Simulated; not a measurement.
# Rh3BIr, a composed functional: a self-consistent calculation at fixed positions

Program: an electronic-structure code (development build), plane waves with its own PAW datasets. The cell is a known structure type with other elements put in, then strained and with its atoms displaced. It was generated, and needn't be a real material.

## Input

Lengths are in Å, energies in eV and positions fractional. Keys for the starting density, mixing and convergence are left out.

```yaml
crystal:
  lattice:
    - [3.921804, 0.061044, 0.019183]
    - [0.061044, 3.872304, 0.033485]
    - [0.019183, 0.033485, 3.7791]
  atoms:
    - { symbol: Rh, position: [0.05463, 0.485736, 0.54176] }
    - { symbol: Rh, position: [0.525957, 0.986529, 0.476119] }
    - { symbol: Rh, position: [0.465834, 0.509658, 0.033435] }
    - { symbol: B, position: [0.490022, 0.508174, 0.512902] }
    - { symbol: Ir, position: [0.010919, 0.053195, 0.979932] }
kpoints:
  mp_grid: { grid: [5, 5, 5], shift: [0.0, 0.0, 0.0] }
magnetization:
  spin_polarized: false
scf:
  occupations: { method: gaussian, width: 0.0628 }
  lower_state_search: "off"
hamiltonian:
  pseudopotentials: { kind: paw }
  xc: { exchange: rpbe, correlation: pbe }
basis:
  ecutwfc: 420
```

## Result

- Free energy: -31332.3291 eV per cell, -6266.4658 eV per atom (its zero depends on the PAW datasets)
- Energy extrapolated to zero smearing: -31332.3233 eV per cell
- Valence electrons: 71
- k-points at the start of the run: 63
- Spin: not polarised

Electrons near each atom are the smooth valence density's integral over a sphere (radii in Å: Rh 1.40, B 1.15, Ir 1.40). The spheres may overlap, only waves up to 11 Å⁻¹ are summed, and the values aren't ionic charges.

| Atom | Electrons |
|---|---|
| Rh 1 | 17.27 |
| Rh 2 | 17.02 |
| Rh 3 | 17.23 |
| B 4 | 4.98 |
| Ir 5 | 16.18 |

Long-wave Fourier components of the smooth valence density, as its integral over the cell times exp(-iG·r), in electrons:

| h k l | d, Å | Re | Im |
|---|---|---|---|
| 1 0 0 | 3.920 | -2.79 | -5.96 |
| 0 1 0 | 3.870 | -3.08 | -3.17 |
| 0 0 1 | 3.779 | -2.22 | 0.40 |
| 1 1 0 | 2.798 | -0.06 | 1.28 |
| 1 0 1 | 2.734 | 2.16 | 6.01 |
| 0 1 1 | 2.727 | 0.65 | -3.37 |
| 1 -1 0 | 2.712 | 0.89 | 11.7 |
| 1 0 -1 | 2.708 | 0.60 | -7.75 |
| 0 1 -1 | 2.681 | -1.06 | -1.41 |
| 1 1 1 | 2.270 | 28.7 | -5.73 |
| 1 1 -1 | 2.228 | 27.7 | -2.45 |
| 1 -1 -1 | 2.209 | 27.3 | 0.01 |
| 1 -1 1 | 2.198 | 26.4 | -2.73 |
| 2 0 0 | 1.960 | 22.9 | -4.12 |

This state isn't known to be the ground state.
